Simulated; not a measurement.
# Ni4Y2O8, PBE: a self-consistent calculation at fixed positions

Program: an electronic-structure code (development build), plane waves with its own PAW datasets. The cell is a known structure type with other elements put in, at an estimated volume. It was generated, and needn't be a real material.

## Input

Lengths are in Å, energies in eV and positions fractional. Keys for the starting density, mixing and convergence are left out.

```yaml
crystal:
  lattice:
    - [2.91286689, 0.0, 0.0]
    - [1.45643295, -4.8271859, 0.0]
    - [0.0, 0.0, -9.17874843]
  atoms:
    - { symbol: Ni, position: [0.3652, 0.2696, 0.9275] }
    - { symbol: Ni, position: [0.6348, 0.7304, 0.4275] }
    - { symbol: Ni, position: [0.6348, 0.7304, 0.0725] }
    - { symbol: Ni, position: [0.3652, 0.2696, 0.5725] }
    - { symbol: "Y", position: [0.1076, 0.7848, 0.75] }
    - { symbol: "Y", position: [0.8924, 0.2152, 0.25] }
    - { symbol: O, position: [0.287, 0.426, 0.372] }
    - { symbol: O, position: [0.713, 0.574, 0.872] }
    - { symbol: O, position: [0.713, 0.574, 0.628] }
    - { symbol: O, position: [0.287, 0.426, 0.128] }
    - { symbol: O, position: [0.0, 0.0, 0.0] }
    - { symbol: O, position: [0.0, 0.0, 0.5] }
    - { symbol: O, position: [0.461, 0.078, 0.75] }
    - { symbol: O, position: [0.539, 0.922, 0.25] }
kpoints:
  mp_grid: { grid: [6, 4, 2], shift: [0.0, 0.0, 0.5] }
magnetization:
  spin_polarized: true
scf:
  occupations: { method: cold, width: 0.0897 }
hamiltonian:
  pseudopotentials: { kind: paw }
  xc: pbe
basis:
  ecutwfc: 420
```

## Result

- Free energy: -35595.0231 eV per cell, -2542.5017 eV per atom (its zero depends on the PAW datasets)
- Energy extrapolated to zero smearing: -35595.0286 eV per cell
- Valence electrons: 142
- k-points at the start of the run: 24 (the crystal's symmetry wasn't imposed)
- Spin: collinear
- Total spin moment of the cell: about 0.0 μB

Electrons near each atom are the smooth valence density's integral over a sphere (radii in Å: Ni 1.38, Y 1.40, O 0.95). The spheres may overlap, only waves up to 11 Å⁻¹ are summed, and the values aren't ionic charges. The spin moments are the program's own, from other spheres that don't overlap.

| Atom | Electrons | Spin moment, μB |
|---|---|---|
| Ni 1 | 18.05 | -0.99 |
| Ni 2 | 18.05 | 0.99 |
| Ni 3 | 18.05 | 0.99 |
| Ni 4 | 18.05 | -0.99 |
| Y 5 | 9.95 | -0.01 |
| Y 6 | 9.95 | 0.01 |
| O 7 | 5.77 | 0.14 |
| O 8 | 5.77 | -0.14 |
| O 9 | 5.77 | -0.14 |
| O 10 | 5.77 | 0.14 |
| O 11 | 5.66 | 0.00 |
| O 12 | 5.66 | 0.00 |
| O 13 | 5.89 | -0.05 |
| O 14 | 5.89 | 0.05 |

Long-wave Fourier components of the smooth valence density, as its integral over the cell times exp(-iG·r), in electrons:

| h k l | d, Å | Re | Im |
|---|---|---|---|
| 0 1 0 | 4.827 | -3.28 | 0.00 |
| 0 0 2 | 4.589 | 21.9 | 0.00 |
| 0 1 1 | 4.272 | 10.5 | 0.00 |
| 0 1 -1 | 4.272 | -10.5 | 0.00 |
| 0 1 2 | 3.326 | -5.20 | 0.00 |
| 0 1 -2 | 3.326 | -5.20 | 0.00 |
| 1 0 0 | 2.789 | -30.5 | 0.00 |
| 1 1 0 | 2.789 | -30.5 | 0.00 |
| 1 0 1 | 2.668 | 13.0 | 0.00 |
| 1 0 -1 | 2.668 | -13.0 | 0.00 |
| 1 1 1 | 2.668 | -13.0 | 0.00 |
| 1 1 -1 | 2.668 | 13.0 | 0.00 |
| 0 1 3 | 2.584 | 48.6 | 0.00 |
| 0 1 -3 | 2.584 | -48.6 | 0.00 |

This state isn't known to be the ground state.
